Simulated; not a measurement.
# O3PbTi, a composed functional: a self-consistent calculation at fixed positions

Program: an electronic-structure code (development build), plane waves with its own PAW datasets. The cell is strained, with displaced atoms. It was generated, and needn't be a real material.

## Input

Lengths are in Å, energies in eV and positions fractional. Keys for the starting density, mixing and convergence are left out.

```yaml
crystal:
  lattice:
    - [4.0845784, 0.0105877, 0.00708298]
    - [0.0105877, 4.00996287, -0.07192377]
    - [0.00750191, -0.07617777, 4.12127668]
  atoms:
    - { symbol: O, position: [0.47185268, 0.00618651, 0.60186324], spin: 0.0 }
    - { symbol: O, position: [0.9879234, 0.50306777, 0.60324556], spin: 0.0 }
    - { symbol: O, position: [0.49981843, 0.48804393, 0.12026456], spin: 0.0 }
    - { symbol: Pb, position: [0.00697139, 0.98530733, 0.99189608], spin: 0.0 }
    - { symbol: Ti, position: [0.49450588, 0.50938766, 0.54008392], spin: 1.0 }
kpoints:
  mp_grid: { grid: [3, 3, 3], shift: [0, 0, 0] }
magnetization:
  spin_polarized: true
scf:
  occupations: { method: fermi_dirac }
hamiltonian:
  pseudopotentials: { kind: paw }
  xc:
    exchange: pbe
    correlation: pbe
    exx: { coeff: 0.146, omega: 0.268 }
basis:
  ecutwfc: 420
```

## Result

The hybrid ran on the mesh above. Its free energy and density were then corrected to a 5×5×5 mesh, by adding the change that a PBE run showed between the two meshes.

- Free energy: -16113.5663 eV per cell, -3222.7133 eV per atom (its zero depends on the PAW datasets)
- Valence electrons: 44
- k-points at the start of the run: 14
- Spin: collinear, with every site's spin moment under 0.01 μB

Electrons near each atom are the smooth valence density's integral over a sphere (radii in Å: O 0.95, Pb 1.40, Ti 1.40). The spheres may overlap, only waves up to 11 Å⁻¹ are summed, and the values aren't ionic charges.

| Atom | Electrons |
|---|---|
| O 1 | 5.69 |
| O 2 | 5.67 |
| O 3 | 5.72 |
| Pb 4 | 11.77 |
| Ti 5 | 11.81 |

Long-wave Fourier components of the smooth valence density, as the integral over the cell of the density times exp(-iG·r), in electrons:

| h k l | d, Å | Re | Im |
|---|---|---|---|
| 0 0 1 | 4.119 | -3.45 | 5.29 |
| 1 0 0 | 4.085 | -4.26 | -1.23 |
| 0 1 0 | 4.008 | -4.33 | 0.88 |
| 0 1 -1 | 2.926 | 11.1 | -1.56 |
| 1 0 1 | 2.906 | 11.0 | 2.02 |
| 1 0 -1 | 2.895 | 10.3 | -1.45 |
| 1 1 0 | 2.868 | 9.58 | -0.35 |
| 1 -1 0 | 2.853 | 9.53 | -1.98 |
| 0 1 1 | 2.822 | 10.1 | 1.67 |
| 1 1 -1 | 2.380 | 8.02 | 6.57 |
| 1 -1 1 | 2.377 | 9.02 | -5.89 |
| 1 1 1 | 2.328 | 9.07 | -4.06 |
| 1 -1 -1 | 2.315 | 7.89 | 4.64 |
| 0 0 2 | 2.060 | 10.7 | -11.1 |

This state isn't known to be the ground state. A hybrid can settle in a wrong state on a partly filled d or f shell, so these values are doubtful.
